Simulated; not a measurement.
# O3FeLu, B3LYP: a self-consistent calculation at fixed positions

Program: an electronic-structure code (development build), plane waves with its own PAW datasets. The cell is a known structure type with other elements put in, at an estimated volume. It was generated, and needn't be a real material.

## Input

Lengths are in Å, energies in eV and positions fractional. Keys for the starting density, mixing and convergence are left out.

```yaml
crystal:
  lattice:
    - [3.6334896, 0.0, 0.0]
    - [0.0, 3.6334896, 0.0]
    - [0.0, 0.0, 3.6334896]
  atoms:
    - { symbol: O, position: [0.5, 0.0, 0.0] }
    - { symbol: O, position: [0.0, 0.5, 0.0] }
    - { symbol: O, position: [0.0, 0.0, 0.5] }
    - { symbol: Fe, position: [0.0, 0.0, 0.0], spin: 4.0 }
    - { symbol: Lu, position: [0.5, 0.5, 0.5] }
kpoints:
  mp_grid: { grid: [5, 5, 5], shift: [0, 0, 0] }
magnetization:
  spin_polarized: true
scf:
  occupations: { method: fermi_dirac, width: 0.0798 }
hamiltonian:
  pseudopotentials: { kind: paw }
  xc: b3lyp
basis:
  ecutwfc: 420
```

## Result

- Free energy: -20942.1812 eV per cell, -4188.4362 eV per atom (its zero depends on the PAW datasets)
- Energy extrapolated to zero smearing: -20942.1812 eV per cell
- Valence electrons: 59
- k-points at the start of the run: 10
- Spin: collinear
- Total spin moment of the cell: about 1.0 μB

Electrons near each atom are the smooth valence density's integral over a sphere (radii in Å: O 0.95, Fe 1.40, Lu 1.40). The spheres may overlap, only waves up to 11 Å⁻¹ are summed, and the values aren't ionic charges. The spin moments are the program's own, from other spheres that don't overlap.

| Atom | Electrons | Spin moment, μB |
|---|---|---|
| O 1 | 5.90 | 0.02 |
| O 2 | 5.90 | 0.02 |
| O 3 | 5.90 | 0.02 |
| Fe 4 | 18.19 | 0.82 |
| Lu 5 | 22.67 | 0.00 |

Long-wave Fourier components of the smooth valence density, as the integral over the cell of the density times exp(-iG·r), in electrons:

| h k l | d, Å | Re | Im |
|---|---|---|---|
| 0 0 1 | 3.634 | -1.44 | 0.00 |
| 0 1 0 | 3.634 | -1.44 | 0.00 |
| 1 0 0 | 3.634 | -1.44 | 0.00 |
| 0 1 1 | 2.569 | 21.8 | 0.00 |
| 0 1 -1 | 2.569 | 21.7 | 0.00 |
| 1 0 1 | 2.569 | 21.7 | 0.00 |
| 1 0 -1 | 2.569 | 21.8 | 0.00 |
| 1 1 0 | 2.569 | 21.7 | 0.00 |
| 1 -1 0 | 2.569 | 21.8 | 0.00 |
| 1 1 1 | 2.098 | -14.3 | 0.00 |
| 1 1 -1 | 2.098 | -14.3 | 0.00 |
| 1 -1 1 | 2.098 | -14.3 | 0.00 |
| 1 -1 -1 | 2.098 | -14.2 | 0.00 |
| 0 0 2 | 1.817 | 26.8 | 0.00 |

This state isn't known to be the ground state. A hybrid can settle in a wrong state on a partly filled d or f shell, so these values are doubtful.
